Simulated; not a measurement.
# Sn2Ga2F10, PBE: a self-consistent calculation at fixed positions

Program: an electronic-structure code (development build), plane waves with its own PAW datasets. The cell is a known structure type with other elements put in, then strained and with its atoms displaced. It was generated, and needn't be a real material.

## Input

Lengths are in Å, energies in eV and positions fractional. Keys for the starting density, mixing and convergence are left out.

```yaml
crystal:
  lattice:
    - [4.353863, 3.186279, 0.034119]
    - [4.355077, -3.187953, 0.054974]
    - [3.041286, 0.021385, -6.723789]
  atoms:
    - { symbol: Sn, position: [0.511063, 0.43777, 0.772938] }
    - { symbol: Sn, position: [0.472503, 0.542043, 0.23977] }
    - { symbol: Ga, position: [0.00417, 0.990105, 0.995943] }
    - { symbol: Ga, position: [0.98297, 0.993028, 0.500103] }
    - { symbol: F, position: [0.962331, 0.041586, 0.742706] }
    - { symbol: F, position: [0.041896, 0.939978, 0.26777] }
    - { symbol: F, position: [0.736688, 0.294156, 0.031875] }
    - { symbol: F, position: [0.720448, 0.253778, 0.491868] }
    - { symbol: F, position: [0.264236, 0.72461, 0.969254] }
    - { symbol: F, position: [0.283698, 0.720315, 0.534827] }
    - { symbol: F, position: [0.749609, 0.794132, 0.123983] }
    - { symbol: F, position: [0.202376, 0.236484, 0.370249] }
    - { symbol: F, position: [0.243483, 0.204649, 0.875048] }
    - { symbol: F, position: [0.791125, 0.759632, 0.627351] }
kpoints:
  mp_grid: { grid: [4, 4, 3], shift: [0.0, 0.0, 0.0] }
magnetization:
  spin_polarized: false
scf:
  occupations: { method: fermi_dirac }
  lower_state_search: "off"
hamiltonian:
  pseudopotentials: { kind: paw }
  xc: pbe
basis:
  ecutwfc: 420
```

## Result

- Free energy: -27700.7582 eV per cell, -1978.6256 eV per atom (its zero depends on the PAW datasets)
- Energy extrapolated to zero smearing: -27700.7582 eV per cell
- Valence electrons: 124
- k-points at the start of the run: 26
- Spin: not polarised

Electrons near each atom are the smooth valence density's integral over a sphere (radii in Å: Sn 1.40, Ga 1.40, F 0.96). The spheres may overlap, only waves up to 11 Å⁻¹ are summed, and the values aren't ionic charges.

| Atom | Electrons |
|---|---|
| Sn 1 | 12.18 |
| Sn 2 | 12.09 |
| Ga 3 | 14.22 |
| Ga 4 | 15.17 |
| F 5 | 6.81 |
| F 6 | 6.84 |
| F 7 | 6.78 |
| F 8 | 6.85 |
| F 9 | 6.85 |
| F 10 | 6.76 |
| F 11 | 6.79 |
| F 12 | 6.76 |
| F 13 | 6.82 |
| F 14 | 6.82 |

Long-wave Fourier components of the smooth valence density, as its integral over the cell times exp(-iG·r), in electrons:

| h k l | d, Å | Re | Im |
|---|---|---|---|
| 0 0 1 | 6.754 | 1.41 | 1.28 |
| 0 1 0 | 4.986 | 13.6 | 0.65 |
| 1 0 0 | 4.971 | 12.6 | -0.26 |
| 1 0 1 | 4.607 | -5.52 | -1.44 |
| 0 1 1 | 4.589 | 3.41 | 0.82 |
| 1 1 1 | 4.266 | -3.26 | -1.58 |
| 1 1 0 | 3.986 | 52.2 | 4.00 |
| 0 1 -1 | 3.608 | -7.46 | -0.80 |
| 1 0 -1 | 3.589 | -2.24 | -1.46 |
| 0 0 2 | 3.377 | 11.4 | 0.67 |
| 1 1 2 | 3.319 | 18.1 | 0.46 |
| 1 0 2 | 3.201 | 44.6 | 3.13 |
| 1 -1 0 | 3.187 | 43.6 | -0.40 |
| 0 1 2 | 3.185 | 41.6 | 1.90 |

This state isn't known to be the ground state.
